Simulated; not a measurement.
# F6Ca2Pd2, r2SCAN: a self-consistent calculation at fixed positions

Program: an electronic-structure code (development build), plane waves with its own PAW datasets. The cell is a known structure type with other elements put in, at an estimated volume. It was generated, and needn't be a real material.

## Input

Lengths are in Å, energies in eV and positions fractional. Keys for the starting density, mixing and convergence are left out.

```yaml
crystal:
  lattice:
    - [3.255257, 0.0, 0.0]
    - [1.627629, -5.165553, 0.0]
    - [0.0, 0.0, -7.656504]
  atoms:
    - { symbol: F, position: [0.916, 0.168, 0.75] }
    - { symbol: F, position: [0.084, 0.832, 0.25] }
    - { symbol: Ca, position: [0.2508, 0.4984, 0.75] }
    - { symbol: Ca, position: [0.7492, 0.5016, 0.25] }
    - { symbol: F, position: [0.6245, 0.751, 0.9553] }
    - { symbol: F, position: [0.3755, 0.249, 0.4553] }
    - { symbol: F, position: [0.3755, 0.249, 0.0447] }
    - { symbol: F, position: [0.6245, 0.751, 0.5447] }
    - { symbol: Pd, position: [0.0, 0.0, 0.0], spin: 1.0 }
    - { symbol: Pd, position: [0.0, 0.0, 0.5], spin: 1.0 }
kpoints:
  mp_grid: { grid: [6, 4, 3], shift: [0.5, 0.0, 0.5] }
magnetization:
  spin_polarized: true
scf:
  occupations: { method: cold, width: 0.0252 }
hamiltonian:
  pseudopotentials: { kind: paw }
  xc: r2scan
basis:
  ecutwfc: 500
```

## Result

- Free energy: -22477.8941 eV per cell, -2247.7894 eV per atom (its zero depends on the PAW datasets)
- Energy extrapolated to zero smearing: -22477.8945 eV per cell
- Valence electrons: 98
- k-points at the start of the run: 24
- Spin: collinear
- Total spin moment of the cell: about 2.0 μB

Electrons near each atom are the smooth valence density's integral over a sphere (radii in Å: F 0.96, Ca 1.40, Pd 1.40). The spheres may overlap, only waves up to 11 Å⁻¹ are summed, and the values aren't ionic charges. The spin moments are the program's own, from other spheres that don't overlap.

| Atom | Electrons | Spin moment, μB |
|---|---|---|
| F 1 | 6.78 | 0.07 |
| F 2 | 6.78 | 0.07 |
| Ca 3 | 8.36 | -0.01 |
| Ca 4 | 8.36 | -0.01 |
| F 5 | 6.77 | 0.06 |
| F 6 | 6.77 | 0.06 |
| F 7 | 6.77 | 0.06 |
| F 8 | 6.77 | 0.06 |
| Pd 9 | 17.56 | 0.75 |
| Pd 10 | 17.56 | 0.75 |

Long-wave Fourier components of the smooth valence density, as its integral over the cell times exp(-iG·r), in electrons:

| h k l | d, Å | Re | Im |
|---|---|---|---|
| 0 1 0 | 5.166 | 21.9 | 0.00 |
| 0 1 1 | 4.282 | 4.08 | 0.00 |
| 0 1 -1 | 4.282 | -4.08 | 0.00 |
| 0 0 2 | 3.828 | 22.5 | 0.00 |
| 1 0 0 | 3.105 | 17.9 | 0.00 |
| 1 1 0 | 3.105 | 17.9 | 0.00 |
| 0 1 2 | 3.076 | 29.8 | 0.00 |
| 0 1 -2 | 3.076 | 29.8 | 0.00 |
| 1 0 1 | 2.877 | 1.20 | 0.00 |
| 1 0 -1 | 2.877 | -1.20 | 0.00 |
| 1 1 1 | 2.877 | -1.20 | 0.00 |
| 1 1 -1 | 2.877 | 1.20 | 0.00 |
| 0 2 0 | 2.583 | 4.95 | 0.00 |
| 0 2 1 | 2.447 | 7.91 | 0.00 |

This state isn't known to be the ground state.
